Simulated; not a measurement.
# MoCl5SiK2, r2SCAN: a self-consistent calculation at fixed positions

Program: an electronic-structure code (development build), plane waves with its own PAW datasets. The cell is a crystal's, with a point defect. It was generated, and needn't be a real material.

## Input

Lengths are in Å, energies in eV and positions fractional. Keys for the starting density, mixing and convergence are left out.

```yaml
crystal:
  lattice:
    - [-0.037785, 4.99955, 4.951561]
    - [4.939256, -0.007546, 4.921322]
    - [4.918606, 4.948661, 0.013105]
  atoms:
    - { symbol: Mo, position: [0.004733, 0.995422, 0.995912] }
    - { symbol: Cl, position: [0.753068, 0.236105, 0.24569] }
    - { symbol: Si, position: [0.23314, 0.747966, 0.25121] }
    - { symbol: Cl, position: [0.243609, 0.768042, 0.758276] }
    - { symbol: Cl, position: [0.76765, 0.245179, 0.756114] }
    - { symbol: Cl, position: [0.241667, 0.225576, 0.767208] }
    - { symbol: Cl, position: [0.765069, 0.769486, 0.23051] }
    - { symbol: K, position: [0.257977, 0.25042, 0.248865] }
    - { symbol: K, position: [0.743583, 0.755631, 0.75465] }
kpoints:
  mp_grid: { grid: [3, 3, 3], shift: [0.0, 0.0, 0.5] }
magnetization:
  spin_polarized: false
scf:
  occupations: { method: fermi_dirac, width: 0.0456 }
  lower_state_search: "off"
hamiltonian:
  pseudopotentials: { kind: paw }
  xc: r2scan
basis:
  ecutwfc: 500
```

## Result

- Free energy: -14118.2955 eV per cell, -1568.6995 eV per atom (its zero depends on the PAW datasets)
- Energy extrapolated to zero smearing: -14118.2718 eV per cell
- Valence electrons: 71
- k-points at the start of the run: 14
- Spin: not polarised

Electrons near each atom are the smooth valence density's integral over a sphere (radii in Å: Mo 1.40, Cl 1.28, Si 1.40, K 1.40). The spheres may overlap, only waves up to 11 Å⁻¹ are summed, and the values aren't ionic charges.

| Atom | Electrons |
|---|---|
| Mo 1 | 12.84 |
| Cl 2 | 6.25 |
| Si 3 | 2.95 |
| Cl 4 | 6.29 |
| Cl 5 | 6.28 |
| Cl 6 | 6.29 |
| Cl 7 | 6.30 |
| K 8 | 7.79 |
| K 9 | 7.79 |

Long-wave Fourier components of the smooth valence density, as its integral over the cell times exp(-iG·r), in electrons:

| h k l | d, Å | Re | Im |
|---|---|---|---|
| 1 0 0 | 5.763 | 13.0 | 2.75 |
| 0 1 0 | 5.717 | 14.6 | -2.79 |
| 1 1 1 | 5.705 | 15.0 | 3.29 |
| 0 0 1 | 5.685 | 13.7 | 3.35 |
| 1 0 1 | 4.978 | 11.2 | 0.44 |
| 0 1 1 | 4.947 | 5.20 | 1.51 |
| 1 1 0 | 4.930 | 5.35 | 0.20 |
| 1 -1 0 | 3.530 | 14.4 | -0.56 |
| 2 1 1 | 3.518 | 14.6 | 0.12 |
| 1 0 -1 | 3.498 | 9.04 | -0.51 |
| 1 1 2 | 3.489 | 14.4 | 0.58 |
| 0 1 -1 | 3.487 | 14.6 | -0.28 |
| 1 2 1 | 3.486 | 9.29 | -0.23 |
| 2 0 1 | 3.015 | 7.41 | -2.98 |

This state isn't known to be the ground state.
